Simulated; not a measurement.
# OIn2Ga2, HSE06: a self-consistent calculation at fixed positions

Program: an electronic-structure code (development build), plane waves with its own PAW datasets. The cell is a known structure type with other elements put in, at an estimated volume. It was generated, and needn't be a real material.

## Input

Lengths are in Å, energies in eV and positions fractional. Keys for the starting density, mixing and convergence are left out.

```yaml
crystal:
  lattice:
    - [0.0, 4.24701, 0.0]
    - [4.24701, 0.0, 0.0]
    - [2.123505, 2.123505, -5.244055]
  atoms:
    - { symbol: O, position: [0.0, 0.0, 0.0] }
    - { symbol: In, position: [0.75, 0.25, 0.5] }
    - { symbol: In, position: [0.25, 0.75, 0.5] }
    - { symbol: Ga, position: [0.3814, 0.3814, 0.2372] }
    - { symbol: Ga, position: [0.6186, 0.6186, 0.7628] }
kpoints:
  mp_grid: { grid: [3, 3, 2], shift: [0, 0, 0] }
magnetization:
  spin_polarized: false
scf:
  occupations: { method: fermi_dirac }
hamiltonian:
  pseudopotentials: { kind: paw }
  xc: hse06
basis:
  ecutwfc: 420
```

## Result

The hybrid ran on the mesh above. Its free energy and density were then corrected to a 5×5×4 mesh, by adding the change that a PBE run showed between the two meshes.

- Free energy: -19330.6068 eV per cell, -3866.1214 eV per atom (its zero depends on the PAW datasets)
- Valence electrons: 58
- k-points at the start of the run: 8
- Spin: not polarised

Electrons near each atom are the smooth valence density's integral over a sphere (radii in Å: O 0.95, In 1.40, Ga 1.40). The spheres may overlap, only waves up to 11 Å⁻¹ are summed, and the values aren't ionic charges.

| Atom | Electrons |
|---|---|
| O 1 | 5.32 |
| In 2 | 11.76 |
| In 3 | 11.76 |
| Ga 4 | 12.25 |
| Ga 5 | 12.25 |

Long-wave Fourier components of the smooth valence density, as its integral over the cell times exp(-iG·r), in electrons:

| h k l | d, Å | Re | Im |
|---|---|---|---|
| 0 0 1 | 5.244 | -13.6 | 0.00 |
| 0 1 0 | 3.937 | -9.87 | 0.00 |
| 0 1 1 | 3.937 | -9.87 | 0.00 |
| 1 0 0 | 3.937 | -9.87 | 0.00 |
| 1 0 1 | 3.937 | -9.87 | 0.00 |
| 1 1 1 | 3.003 | 7.66 | 0.00 |
| 1 -1 0 | 3.003 | 7.65 | 0.00 |
| 0 1 2 | 2.699 | 14.7 | 0.00 |
| 0 1 -1 | 2.699 | 14.7 | 0.00 |
| 1 0 2 | 2.699 | 14.7 | 0.00 |
| 1 0 -1 | 2.699 | 14.7 | 0.00 |
| 0 0 2 | 2.622 | 1.05 | 0.00 |
| 1 1 0 | 2.606 | 18.4 | 0.00 |
| 1 1 2 | 2.606 | 18.4 | 0.00 |

This state isn't known to be the ground state.
